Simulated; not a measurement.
# Br2Ba2H2, r2SCAN: a self-consistent calculation at fixed positions

Program: an electronic-structure code (development build), plane waves with its own PAW datasets. The cell is strained, with displaced atoms. It was generated, and needn't be a real material.

## Input

Lengths are in Å, energies in eV and positions fractional. Keys for the starting density, mixing and convergence are left out.

```yaml
crystal:
  lattice:
    - [4.525888, 0.048254, -0.077539]
    - [0.048254, 4.541835, 0.035169]
    - [-0.126437, 0.057348, 7.523558]
  atoms:
    - { symbol: Br, position: [0.237841, 0.25679, 0.643634] }
    - { symbol: Br, position: [0.752608, 0.725981, 0.358333] }
    - { symbol: Ba, position: [0.257517, 0.245949, 0.184734] }
    - { symbol: Ba, position: [0.773292, 0.761722, 0.806992] }
    - { symbol: H, position: [0.74455, 0.266873, 0.003956] }
    - { symbol: H, position: [0.252502, 0.752684, 0.998266] }
kpoints:
  mp_grid: { grid: [4, 4, 3], shift: [0.0, 0.5, 0.0] }
magnetization:
  spin_polarized: false
scf:
  occupations: { method: fermi_dirac }
  lower_state_search: "off"
hamiltonian:
  pseudopotentials: { kind: paw }
  xc: r2scan
basis:
  ecutwfc: 500
```

## Result

- Free energy: -17556.4335 eV per cell, -2926.0723 eV per atom (its zero depends on the PAW datasets)
- Energy extrapolated to zero smearing: -17556.4335 eV per cell
- Valence electrons: 36
- k-points at the start of the run: 24
- Spin: not polarised

Electrons near each atom are the smooth valence density's integral over a sphere (radii in Å: Br 1.40, Ba 1.40, H 0.66). The spheres may overlap, only waves up to 11 Å⁻¹ are summed, and the values aren't ionic charges.

| Atom | Electrons |
|---|---|
| Br 1 | 6.13 |
| Br 2 | 6.12 |
| Ba 3 | 7.32 |
| Ba 4 | 7.32 |
| H 5 | 0.65 |
| H 6 | 0.66 |

Long-wave Fourier components of the smooth valence density, as the integral over the cell of the density times exp(-iG·r), in electrons:

| h k l | d, Å | Re | Im |
|---|---|---|---|
| 0 0 1 | 7.520 | 0.42 | 0.18 |
| 0 1 0 | 4.541 | -0.45 | -0.06 |
| 1 0 0 | 4.523 | 0.97 | -0.04 |
| 1 0 -1 | 3.936 | 2.48 | -1.43 |
| 0 1 1 | 3.915 | -2.13 | 0.34 |
| 0 1 -1 | 3.860 | 3.28 | -0.84 |
| 1 0 1 | 3.819 | -2.64 | 0.78 |
| 0 0 2 | 3.760 | -6.76 | -0.36 |
| 1 1 0 | 3.240 | -12.5 | 0.27 |
| 1 -1 0 | 3.170 | 12.1 | -0.81 |
| 1 1 -1 | 2.990 | 3.60 | 0.55 |
| 1 1 1 | 2.961 | 1.87 | 0.45 |
| 1 -1 -1 | 2.959 | -2.04 | -0.33 |
| 1 0 -2 | 2.941 | 9.58 | -0.40 |

This state isn't known to be the ground state.
